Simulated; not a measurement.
# Ca16O16, PBEsol +U: a self-consistent calculation at fixed positions

Program: an electronic-structure code (development build), plane waves with its own PAW datasets. The cell is a crystal's, with a point defect. It was generated, and needn't be a real material.

## Input

Lengths are in Å, energies in eV and positions fractional. Keys for the starting density, mixing and convergence are left out.

```yaml
crystal:
  lattice:
    - [-4.8048943, 4.8048943, 4.8048943]
    - [4.8048943, -4.8048943, 4.8048943]
    - [4.8048943, 4.8048943, -4.8048943]
  atoms:
    - { symbol: Ca, position: [0.987951332, 0.987951332, 0.0] }
    - { symbol: Ca, position: [0.987951332, 0.25, 0.737951332] }
    - { symbol: Ca, position: [0.0, 0.5, 0.5] }
    - { symbol: Ca, position: [0.0, 0.75, 0.25] }
    - { symbol: Ca, position: [0.25, 0.987951332, 0.737951332] }
    - { symbol: Ca, position: [0.25, 0.25, 0.5] }
    - { symbol: Ca, position: [0.25, 0.512048668, 0.262048668] }
    - { symbol: Ca, position: [0.25, 0.75, 0.0] }
    - { symbol: Ca, position: [0.5, 0.0, 0.5] }
    - { symbol: Ca, position: [0.512048668, 0.25, 0.262048668] }
    - { symbol: Ca, position: [0.512048668, 0.512048668, 0.0] }
    - { symbol: Ca, position: [0.5, 0.75, 0.75] }
    - { symbol: Ca, position: [0.75, 0.0, 0.25] }
    - { symbol: Ca, position: [0.75, 0.25, 0.0] }
    - { symbol: Ca, position: [0.75, 0.5, 0.75] }
    - { symbol: Ca, position: [0.75, 0.75, 0.5] }
    - { symbol: O, position: [0.5, 0.5, 0.5] }
    - { symbol: O, position: [0.5, 0.75, 0.25] }
    - { symbol: O, position: [0.5, 0.0, 0.0] }
    - { symbol: O, position: [0.5, 0.25, 0.75] }
    - { symbol: O, position: [0.75, 0.5, 0.25] }
    - { symbol: O, position: [0.75, 0.75, 0.0] }
    - { symbol: O, position: [0.75, 0.0, 0.75] }
    - { symbol: O, position: [0.75, 0.25, 0.5] }
    - { symbol: O, position: [0.0, 0.5, 0.0] }
    - { symbol: O, position: [0.0, 0.75, 0.75] }
    - { symbol: O, position: [0.0, 0.0, 0.5] }
    - { symbol: O, position: [0.0, 0.25, 0.25] }
    - { symbol: O, position: [0.25, 0.5, 0.75] }
    - { symbol: O, position: [0.25, 0.75, 0.5] }
    - { symbol: O, position: [0.25, 0.0, 0.25] }
    - { symbol: O, position: [0.25, 0.25, 0.0] }
kpoints:
  mp_grid: { grid: [3, 3, 3], shift: [0.0, 0.0, 0.0] }
magnetization:
  spin_polarized: true
  initial_magnetization: 1.0
scf:
  occupations: { method: gaussian, width: 0.0156 }
hamiltonian:
  pseudopotentials: { kind: paw }
  xc: pbesol
  hubbard:
    projectors: all-electron-ortho-atomic
    sites: [{ species: O, l: p, u_eff: 8.53 }]
basis:
  ecutwfc: 420
total_charge: 1
```

## Result

- Free energy: -37706.0267 eV per cell, -1178.3133 eV per atom (its zero depends on the PAW datasets)
- Energy extrapolated to zero smearing: -37706.0267 eV per cell
- Valence electrons: 255
- k-points at the start of the run: 14 (the crystal's symmetry wasn't imposed)
- Spin: collinear

Electrons near each atom are the smooth valence density's integral over a sphere (radii in Å: Ca 1.40, O 0.95). The spheres may overlap, only waves up to 11 Å⁻¹ are summed, and the values aren't ionic charges. The spin moments are the program's own, from other spheres that don't overlap.

| Atom | Electrons | Spin moment, μB |
|---|---|---|
| Ca 1 | 8.59 | 0.00 |
| Ca 2 | 8.59 | 0.00 |
| Ca 3 | 8.59 | 0.00 |
| Ca 4 | 8.59 | 0.00 |
| Ca 5 | 8.59 | 0.00 |
| Ca 6 | 8.59 | 0.00 |
| Ca 7 | 8.59 | 0.00 |
| Ca 8 | 8.59 | 0.00 |
| Ca 9 | 8.59 | 0.00 |
| Ca 10 | 8.59 | 0.00 |
| Ca 11 | 8.59 | 0.00 |
| Ca 12 | 8.59 | 0.00 |
| Ca 13 | 8.59 | 0.00 |
| Ca 14 | 8.59 | 0.00 |
| Ca 15 | 8.59 | 0.00 |
| Ca 16 | 8.59 | 0.00 |
| O 17 | 5.75 | 0.00 |
| O 18 | 5.75 | 0.00 |
| O 19 | 5.75 | 0.00 |
| O 20 | 5.75 | 0.00 |
| O 21 | 5.75 | 0.00 |
| O 22 | 5.78 | 0.00 |
| O 23 | 5.75 | 0.00 |
| O 24 | 5.78 | 0.00 |
| O 25 | 5.75 | 0.00 |
| O 26 | 5.75 | 0.00 |
| O 27 | 5.75 | 0.00 |
| O 28 | 5.75 | 0.00 |
| O 29 | 5.75 | 0.00 |
| O 30 | 5.78 | 0.00 |
| O 31 | 5.75 | 0.00 |
| O 32 | 5.46 | 0.89 |

Long-wave Fourier components of the smooth valence density, as its integral over the cell times exp(-iG·r), in electrons:

| h k l | d, Å | Re | Im |
|---|---|---|---|
| 0 0 1 | 6.795 | -2.88 | 0.00 |
| 0 1 0 | 6.795 | 0.00 | 2.87 |
| 0 1 -1 | 6.795 | 0.00 | 2.87 |
| 1 0 0 | 6.795 | 0.00 | 2.87 |
| 1 0 -1 | 6.795 | 0.00 | 2.87 |
| 1 -1 0 | 6.795 | -2.82 | 0.00 |
| 1 1 -1 | 4.805 | 0.35 | 0.00 |
| 1 -1 1 | 4.805 | -0.27 | 0.00 |
| 1 -1 -1 | 4.805 | -0.27 | 0.00 |
| 0 2 -1 | 3.923 | 2.22 | 0.00 |
| 1 1 0 | 3.923 | 2.30 | 0.00 |
| 1 1 -2 | 3.923 | 2.30 | 0.00 |
| 2 0 -1 | 3.923 | 2.22 | 0.00 |
| 0 1 1 | 3.923 | 0.00 | 2.28 |

This state isn't known to be the ground state.
